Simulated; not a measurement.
# Pb4F8, r2SCAN: a self-consistent calculation at fixed positions

Program: an electronic-structure code (development build), plane waves with its own PAW datasets. The cell is a slab in vacuum. It was generated, and needn't be a real material.

## Input

Lengths are in Å, energies in eV and positions fractional. Keys for the starting density, mixing and convergence are left out.

```yaml
crystal:
  lattice:
    - [4.209606, 0.0, 0.0]
    - [-1.929322, -3.578249, 0.0]
    - [0.0, 0.0, 29.76708165]
  atoms:
    - { symbol: Pb, position: [0.339382, 0.739255, 0.37040028] }
    - { symbol: Pb, position: [0.658316, 0.386483, 0.49167443] }
    - { symbol: Pb, position: [0.00642, 0.081892, 0.60306786] }
    - { symbol: Pb, position: [0.356911, 0.767053, 0.71444967] }
    - { symbol: F, position: [0.252396, 0.794767, 0.28555033] }
    - { symbol: F, position: [0.632924, 0.352102, 0.39215864] }
    - { symbol: F, position: [0.9826, 0.939915, 0.51022491] }
    - { symbol: F, position: [0.343464, 0.693637, 0.6305823] }
    - { symbol: F, position: [0.075031, 0.088484, 0.3354627] }
    - { symbol: F, position: [0.345319, 0.706473, 0.45811277] }
    - { symbol: F, position: [0.626526, 0.366746, 0.57217596] }
    - { symbol: F, position: [0.125303, 0.140528, 0.68506222] }
kpoints:
  mp_grid: { grid: [5, 5, 1], shift: [0.5, 0.5, 0.0] }
magnetization:
  spin_polarized: false
scf:
  occupations: { method: fermi_dirac }
  lower_state_search: "off"
hamiltonian:
  pseudopotentials: { kind: paw }
  xc: r2scan
efield:
  axis: 3
  dipole_correction: true
basis:
  ecutwfc: 500
```

## Result

- Free energy: -54161.1646 eV per cell, -4513.4304 eV per atom (its zero depends on the PAW datasets)
- Energy extrapolated to zero smearing: -54161.0560 eV per cell
- Valence electrons: 112
- k-points at the start of the run: 13
- Spin: not polarised

Electrons near each atom are the smooth valence density's integral over a sphere (radii in Å: Pb 1.40, F 0.96). The spheres may overlap, only waves up to 11 Å⁻¹ are summed, and the values aren't ionic charges.

| Atom | Electrons |
|---|---|
| Pb 1 | 11.70 |
| Pb 2 | 11.87 |
| Pb 3 | 11.74 |
| Pb 4 | 11.80 |
| F 5 | 6.42 |
| F 6 | 6.70 |
| F 7 | 6.76 |
| F 8 | 6.72 |
| F 9 | 6.59 |
| F 10 | 6.70 |
| F 11 | 6.72 |
| F 12 | 6.72 |

Long-wave Fourier components of the smooth valence density, as its integral over the cell times exp(-iG·r), in electrons:

| h k l | d, Å | Re | Im |
|---|---|---|---|
| 0 0 1 | 29.767 | -75.5 | 7.04 |
| 0 0 2 | 14.883 | 7.88 | -2.95 |
| 0 0 3 | 9.922 | 22.8 | -4.34 |
| 0 0 4 | 7.442 | -7.13 | 1.62 |
| 0 0 5 | 5.953 | -11.5 | 7.05 |
| 0 0 6 | 4.961 | 8.92 | -6.22 |
| 0 0 7 | 4.252 | -4.47 | -7.39 |
| 0 0 8 | 3.721 | 16.1 | 20.3 |
| 1 0 0 | 3.705 | -5.75 | -20.7 |
| 1 0 1 | 3.677 | 5.27 | 6.72 |
| 1 0 -1 | 3.677 | 3.56 | 1.51 |
| 1 0 2 | 3.596 | -1.02 | 14.0 |
| 1 0 -2 | 3.596 | -4.73 | 32.8 |
| 0 1 0 | 3.578 | 6.10 | 9.44 |

This state isn't known to be the ground state.
